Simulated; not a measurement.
# Sb4Nb2, PBE: a self-consistent calculation at fixed positions

Program: an electronic-structure code (development build), plane waves with its own PAW datasets. The cell is a known structure type with other elements put in, then strained and with its atoms displaced. It was generated, and needn't be a real material.

## Input

Lengths are in Å, energies in eV and positions fractional. Keys for the starting density, mixing and convergence are left out.

```yaml
crystal:
  lattice:
    - [0.016979, 3.74243, -0.006355]
    - [5.136494, -1.84773, -0.009012]
    - [-0.904484, 1.879715, -7.415965]
  atoms:
    - { symbol: Sb, position: [0.241116, 0.27892, 0.003473] }
    - { symbol: Sb, position: [0.922624, 0.738703, 0.048678] }
    - { symbol: Nb, position: [0.880359, 0.393901, 0.705938] }
    - { symbol: Nb, position: [0.210688, 0.610064, 0.300809] }
    - { symbol: Sb, position: [0.570163, 0.81677, 0.587142] }
    - { symbol: Sb, position: [0.418429, 0.238628, 0.342677] }
kpoints:
  mp_grid: { grid: [5, 4, 3], shift: [0.0, 0.0, 0.5] }
magnetization:
  spin_polarized: false
scf:
  occupations: { method: fermi_dirac }
  lower_state_search: "off"
hamiltonian:
  pseudopotentials: { kind: paw }
  xc: pbe
basis:
  ecutwfc: 420
```

## Result

- Free energy: -35041.8202 eV per cell, -5840.3034 eV per atom (its zero depends on the PAW datasets)
- Energy extrapolated to zero smearing: -35041.7779 eV per cell
- Valence electrons: 86
- k-points at the start of the run: 31
- Spin: not polarised

Electrons near each atom are the smooth valence density's integral over a sphere (radii in Å: Sb 1.40, Nb 1.40). The spheres may overlap, only waves up to 11 Å⁻¹ are summed, and the values aren't ionic charges.

| Atom | Electrons |
|---|---|
| Sb 1 | 13.30 |
| Sb 2 | 13.27 |
| Nb 3 | 11.09 |
| Nb 4 | 11.62 |
| Sb 5 | 13.15 |
| Sb 6 | 13.26 |

Long-wave Fourier components of the smooth valence density, as its integral over the cell times exp(-iG·r), in electrons:

| h k l | d, Å | Re | Im |
|---|---|---|---|
| 0 0 1 | 7.415 | 0.65 | -8.47 |
| 0 1 0 | 5.108 | -13.1 | -0.59 |
| 0 1 -1 | 4.464 | -2.51 | -5.19 |
| 0 1 1 | 3.989 | -3.48 | -1.32 |
| 0 0 2 | 3.707 | 5.70 | -5.43 |
| 1 0 0 | 3.459 | -0.71 | -8.23 |
| 1 -1 1 | 3.444 | 4.79 | -17.3 |
| 1 0 1 | 3.400 | 1.74 | -1.90 |
| 1 -1 0 | 3.376 | 3.95 | -1.69 |
| 0 1 -2 | 3.188 | -7.46 | 8.74 |
| 1 0 -1 | 2.923 | 31.7 | -7.72 |
| 1 -1 2 | 2.920 | 27.6 | 1.05 |
| 0 1 2 | 2.843 | 22.2 | 3.11 |
| 1 0 2 | 2.819 | 15.5 | -6.37 |

This state isn't known to be the ground state.
